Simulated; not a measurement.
# S2I2, PBE: a self-consistent calculation at fixed positions

Program: an electronic-structure code (development build), plane waves with its own PAW datasets. The cell is a known structure type with other elements put in, then strained and with its atoms displaced. It was generated, and needn't be a real material.

## Input

Lengths are in Å, energies in eV and positions fractional. Keys for the starting density, mixing and convergence are left out.

```yaml
crystal:
  lattice:
    - [4.263185, -0.004651, -0.025522]
    - [2.138167, -5.943193, 0.016222]
    - [0.029264, 0.023509, -4.869181]
  atoms:
    - { symbol: S, position: [0.41792, 0.228876, 0.727659] }
    - { symbol: S, position: [0.606282, 0.774508, 0.278656] }
    - { symbol: I, position: [0.134152, 0.75954, 0.774048] }
    - { symbol: I, position: [0.871811, 0.259261, 0.233808] }
kpoints:
  mp_grid: { grid: [5, 3, 4], shift: [0.0, 0.5, 0.5] }
magnetization:
  spin_polarized: false
scf:
  occupations: { method: cold, width: 0.2238 }
  lower_state_search: "off"
hamiltonian:
  pseudopotentials: { kind: paw }
  xc: pbe
basis:
  ecutwfc: 420
```

## Result

- Free energy: -16826.2749 eV per cell, -4206.5687 eV per atom (its zero depends on the PAW datasets)
- Energy extrapolated to zero smearing: -16826.2722 eV per cell
- Valence electrons: 46
- k-points at the start of the run: 30
- Spin: not polarised

Electrons near each atom are the smooth valence density's integral over a sphere (radii in Å: S 1.32, I 1.40). The spheres may overlap, only waves up to 11 Å⁻¹ are summed, and the values aren't ionic charges.

| Atom | Electrons |
|---|---|
| S 1 | 4.83 |
| S 2 | 4.83 |
| I 3 | 14.82 |
| I 4 | 14.82 |

Long-wave Fourier components of the smooth valence density, as its integral over the cell times exp(-iG·r), in electrons:

| h k l | d, Å | Re | Im |
|---|---|---|---|
| 0 1 0 | 5.941 | 1.40 | -0.02 |
| 0 0 1 | 4.869 | 2.03 | -0.04 |
| 1 1 0 | 4.015 | 13.1 | -0.96 |
| 1 0 0 | 4.010 | 10.6 | 0.14 |
| 0 1 -1 | 3.784 | 16.6 | -0.87 |
| 0 1 1 | 3.748 | -16.8 | 1.76 |
| 1 0 1 | 3.118 | 20.4 | -1.08 |
| 1 1 1 | 3.110 | -15.2 | 1.58 |
| 1 1 -1 | 3.086 | 20.1 | -1.13 |
| 1 0 -1 | 3.073 | -15.3 | 0.04 |
| 0 2 0 | 2.970 | -24.5 | 2.45 |
| 1 2 0 | 2.905 | -10.1 | 1.50 |
| 1 -1 0 | 2.898 | -12.2 | -0.71 |
| 0 2 -1 | 2.547 | -2.55 | 0.18 |

This state isn't known to be the ground state.
